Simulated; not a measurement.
# C2N2Re2H10, BLYP: a self-consistent calculation at fixed positions

Program: an electronic-structure code (development build), plane waves with its own PAW datasets. The cell is a known structure type with other elements put in, at an estimated volume. It was generated, and needn't be a real material.

## Input

Lengths are in Å, energies in eV and positions fractional. Keys for the starting density, mixing and convergence are left out.

```yaml
crystal:
  lattice:
    - [0.0, 4.401785, 0.0]
    - [7.002461, -2.200892, 0.0]
    - [0.874198, 0.0, -4.365802]
  atoms:
    - { symbol: C, position: [0.47174, 0.94348, 0.6484] }
    - { symbol: C, position: [0.52826, 0.05652, 0.3516] }
    - { symbol: "N", position: [0.3742, 0.7484, 0.6342] }
    - { symbol: "N", position: [0.6258, 0.2516, 0.3658] }
    - { symbol: Re, position: [0.1511, 0.3022, 0.82838] }
    - { symbol: Re, position: [0.8489, 0.6978, 0.17162] }
    - { symbol: H, position: [0.6475, 0.963, 0.754] }
    - { symbol: H, position: [0.6845, 0.037, 0.246] }
    - { symbol: H, position: [0.3525, 0.037, 0.246] }
    - { symbol: H, position: [0.3155, 0.963, 0.754] }
    - { symbol: H, position: [0.336921, 0.673841, 0.835164] }
    - { symbol: H, position: [0.663079, 0.326159, 0.164836] }
    - { symbol: H, position: [0.526694, 0.712969, 0.5286] }
    - { symbol: H, position: [0.813726, 0.287031, 0.4714] }
    - { symbol: H, position: [0.473306, 0.287031, 0.4714] }
    - { symbol: H, position: [0.186274, 0.712969, 0.5286] }
kpoints:
  mp_grid: { grid: [4, 3, 4], shift: [0.5, 0.5, 0.0] }
magnetization:
  spin_polarized: false
scf:
  occupations: { method: gaussian, width: 0.0925 }
  lower_state_search: "off"
hamiltonian:
  pseudopotentials: { kind: paw }
  xc: blyp
basis:
  ecutwfc: 420
```

## Result

- Free energy: -23195.9710 eV per cell, -1449.7482 eV per atom (its zero depends on the PAW datasets)
- Energy extrapolated to zero smearing: -23195.9374 eV per cell
- Valence electrons: 58
- k-points at the start of the run: 24
- Spin: not polarised

Electrons near each atom are the smooth valence density's integral over a sphere (radii in Å: C 1.06, N 1.02, Re 1.40, H 0.66). The spheres may overlap, only waves up to 11 Å⁻¹ are summed, and the values aren't ionic charges.

| Atom | Electrons |
|---|---|
| C 1 | 5.60 |
| C 2 | 5.60 |
| N 3 | 6.07 |
| N 4 | 6.07 |
| Re 5 | 13.22 |
| Re 6 | 13.22 |
| H 7 | 1.20 |
| H 8 | 1.20 |
| H 9 | 1.20 |
| H 10 | 1.20 |
| H 11 | 1.12 |
| H 12 | 1.12 |
| H 13 | 1.14 |
| H 14 | 1.14 |
| H 15 | 1.14 |
| H 16 | 1.14 |

Long-wave Fourier components of the smooth valence density, as its integral over the cell times exp(-iG·r), in electrons:

| h k l | d, Å | Re | Im |
|---|---|---|---|
| 0 1 0 | 6.866 | -0.07 | 0.00 |
| 0 0 1 | 4.366 | -0.73 | 0.00 |
| 1 0 0 | 4.192 | -2.22 | 0.00 |
| 1 -1 0 | 4.192 | -2.22 | 0.00 |
| 0 1 1 | 4.063 | 1.73 | 0.00 |
| 0 2 0 | 3.433 | -18.5 | 0.00 |
| 0 1 -1 | 3.395 | -11.8 | 0.00 |
| 1 1 0 | 3.173 | -15.1 | 0.00 |
| 1 -2 0 | 3.173 | -15.1 | 0.00 |
| 1 0 1 | 3.119 | 29.0 | 0.00 |
| 1 -1 -1 | 3.119 | 29.0 | 0.00 |
| 0 2 1 | 3.000 | -13.5 | 0.00 |
| 1 -1 1 | 2.937 | -6.15 | 0.00 |
| 1 0 -1 | 2.937 | -6.15 | 0.00 |

This state isn't known to be the ground state.
